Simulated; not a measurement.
# Au8B8La4, r2SCAN: a self-consistent calculation at fixed positions

Program: an electronic-structure code (development build), plane waves with its own PAW datasets. The cell is a crystal's, with a point defect. It was generated, and needn't be a real material.

## Input

Lengths are in Å, energies in eV and positions fractional. Keys for the starting density, mixing and convergence are left out.

```yaml
crystal:
  lattice:
    - [2.127304, 6.469127, 4.81631]
    - [6.233066, -2.111883, 4.822934]
    - [2.120499, 2.182904, -4.847676]
  atoms:
    - { symbol: Au, position: [0.389158, 0.414351, 0.316356] }
    - { symbol: Au, position: [0.366705, 0.938018, 0.800054] }
    - { symbol: Au, position: [0.866136, 0.198493, 0.549779] }
    - { symbol: Au, position: [0.882264, 0.689858, 0.062901] }
    - { symbol: Au, position: [0.136512, 0.317245, 0.932982] }
    - { symbol: Au, position: [0.131587, 0.812965, 0.454959] }
    - { symbol: Au, position: [0.637221, 0.059181, 0.180315] }
    - { symbol: B, position: [0.622441, 0.581067, 0.676304] }
    - { symbol: La, position: [0.001099, 0.997725, 0.996418] }
    - { symbol: La, position: [0.998893, 0.498535, 0.521729] }
    - { symbol: La, position: [0.510665, 0.24596, 0.740259] }
    - { symbol: La, position: [0.4988, 0.747867, 0.24605] }
    - { symbol: B, position: [0.188126, 0.066416, 0.518585] }
    - { symbol: B, position: [0.189754, 0.592366, 0.045915] }
    - { symbol: B, position: [0.671385, 0.344555, 0.298344] }
    - { symbol: B, position: [0.685155, 0.821915, 0.796075] }
    - { symbol: B, position: [0.316887, 0.14398, 0.209516] }
    - { symbol: B, position: [0.32677, 0.656965, 0.712085] }
    - { symbol: Au, position: [0.810211, 0.408669, 0.955109] }
    - { symbol: B, position: [0.826873, 0.911649, 0.468562] }
kpoints:
  mp_grid: { grid: [3, 3, 4], shift: [0.0, 0.0, 0.0] }
magnetization:
  spin_polarized: false
scf:
  occupations: { method: fermi_dirac }
  lower_state_search: "off"
hamiltonian:
  pseudopotentials: { kind: paw }
  xc: r2scan
basis:
  ecutwfc: 500
```

## Result

- Free energy: -131615.1982 eV per cell, -6580.7599 eV per atom (its zero depends on the PAW datasets)
- Energy extrapolated to zero smearing: -131615.0381 eV per cell
- Valence electrons: 220
- k-points at the start of the run: 19
- Spin: not polarised

Electrons near each atom are the smooth valence density's integral over a sphere (radii in Å: Au 1.40, B 1.15, La 1.40). The spheres may overlap, only waves up to 11 Å⁻¹ are summed, and the values aren't ionic charges.

| Atom | Electrons |
|---|---|
| Au 1 | 18.04 |
| Au 2 | 18.05 |
| Au 3 | 18.20 |
| Au 4 | 18.15 |
| Au 5 | 18.06 |
| Au 6 | 18.10 |
| Au 7 | 18.03 |
| B 8 | 2.31 |
| La 9 | 8.17 |
| La 10 | 8.15 |
| La 11 | 8.16 |
| La 12 | 8.14 |
| B 13 | 2.48 |
| B 14 | 2.40 |
| B 15 | 2.51 |
| B 16 | 2.41 |
| B 17 | 2.38 |
| B 18 | 2.38 |
| Au 19 | 18.30 |
| B 20 | 2.40 |

Long-wave Fourier components of the smooth valence density, as its integral over the cell times exp(-iG·r), in electrons:

| h k l | d, Å | Re | Im |
|---|---|---|---|
| 1 0 0 | 7.857 | 14.6 | 3.88 |
| 0 1 0 | 7.327 | 1.53 | -14.8 |
| 1 1 0 | 6.505 | -0.85 | 0.52 |
| 0 0 1 | 5.430 | 16.1 | -6.24 |
| 0 1 -1 | 5.174 | -19.0 | -9.85 |
| 1 1 -1 | 4.837 | -85.8 | -8.68 |
| 1 -1 0 | 4.662 | -23.4 | -7.08 |
| 1 0 1 | 4.484 | 11.1 | 26.1 |
| 1 0 -1 | 4.450 | -5.65 | 4.22 |
| 2 1 0 | 4.048 | 3.03 | -10.6 |
| 1 -1 1 | 3.942 | 8.69 | -21.6 |
| 2 0 0 | 3.929 | -0.30 | 20.2 |
| 0 1 1 | 3.842 | 0.89 | 2.72 |
| 1 2 0 | 3.826 | 9.46 | -3.48 |

This state isn't known to be the ground state.
